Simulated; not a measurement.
# S4Ge2, r2SCAN: a self-consistent calculation at fixed positions

Program: an electronic-structure code (development build), plane waves with its own PAW datasets. The cell is strained, with displaced atoms. It was generated, and needn't be a real material.

## Input

Lengths are in Å, energies in eV and positions fractional. Keys for the starting density, mixing and convergence are left out.

```yaml
crystal:
  lattice:
    - [-0.02053, 5.575237, -0.02512]
    - [5.518073, -0.02053, 0.099828]
    - [2.665493, 2.798309, -4.674834]
  atoms:
    - { symbol: S, position: [0.414972, 0.402363, 0.685512] }
    - { symbol: S, position: [0.633375, 0.128581, 0.266058] }
    - { symbol: S, position: [0.901165, 0.864567, 0.761421] }
    - { symbol: S, position: [0.150885, 0.665993, 0.216072] }
    - { symbol: Ge, position: [0.987027, 0.944813, 0.054983] }
    - { symbol: Ge, position: [0.739002, 0.26105, 0.513389] }
kpoints:
  mp_grid: { grid: [4, 4, 4], shift: [0.5, 0.0, 0.5] }
magnetization:
  spin_polarized: false
scf:
  occupations: { method: fermi_dirac }
  lower_state_search: "off"
hamiltonian:
  pseudopotentials: { kind: paw }
  xc: r2scan
basis:
  ecutwfc: 500
```

## Result

- Free energy: -12229.3060 eV per cell, -2038.2177 eV per atom (its zero depends on the PAW datasets)
- Energy extrapolated to zero smearing: -12229.3060 eV per cell
- Valence electrons: 52
- k-points at the start of the run: 32
- Spin: not polarised

Electrons near each atom are the smooth valence density's integral over a sphere (radii in Å: S 1.32, Ge 1.40). The spheres may overlap, only waves up to 11 Å⁻¹ are summed, and the values aren't ionic charges.

| Atom | Electrons |
|---|---|
| S 1 | 5.48 |
| S 2 | 5.30 |
| S 3 | 5.21 |
| S 4 | 5.57 |
| Ge 5 | 13.45 |
| Ge 6 | 13.34 |

Long-wave Fourier components of the smooth valence density, as the integral over the cell of the density times exp(-iG·r), in electrons:

| h k l | d, Å | Re | Im |
|---|---|---|---|
| 0 1 0 | 4.835 | 10.2 | -6.22 |
| 1 0 1 | 4.816 | 12.9 | -14.2 |
| 1 0 0 | 4.779 | 10.1 | 12.5 |
| 0 0 1 | 4.710 | -1.55 | -3.09 |
| 0 1 1 | 4.687 | 13.7 | 12.5 |
| 1 -1 0 | 3.935 | -0.32 | -5.81 |
| 1 1 1 | 3.907 | -0.05 | 1.11 |
| 1 -1 1 | 3.068 | 17.1 | 5.52 |
| 1 1 0 | 3.036 | 21.2 | 14.1 |
| 1 1 2 | 2.979 | 18.2 | -13.9 |
| 1 -1 -1 | 2.974 | 17.1 | -7.09 |
| 2 0 1 | 2.788 | 9.36 | 0.73 |
| 0 1 -1 | 2.772 | 7.33 | 16.8 |
| 0 2 1 | 2.758 | 8.70 | 1.87 |

This state isn't known to be the ground state.
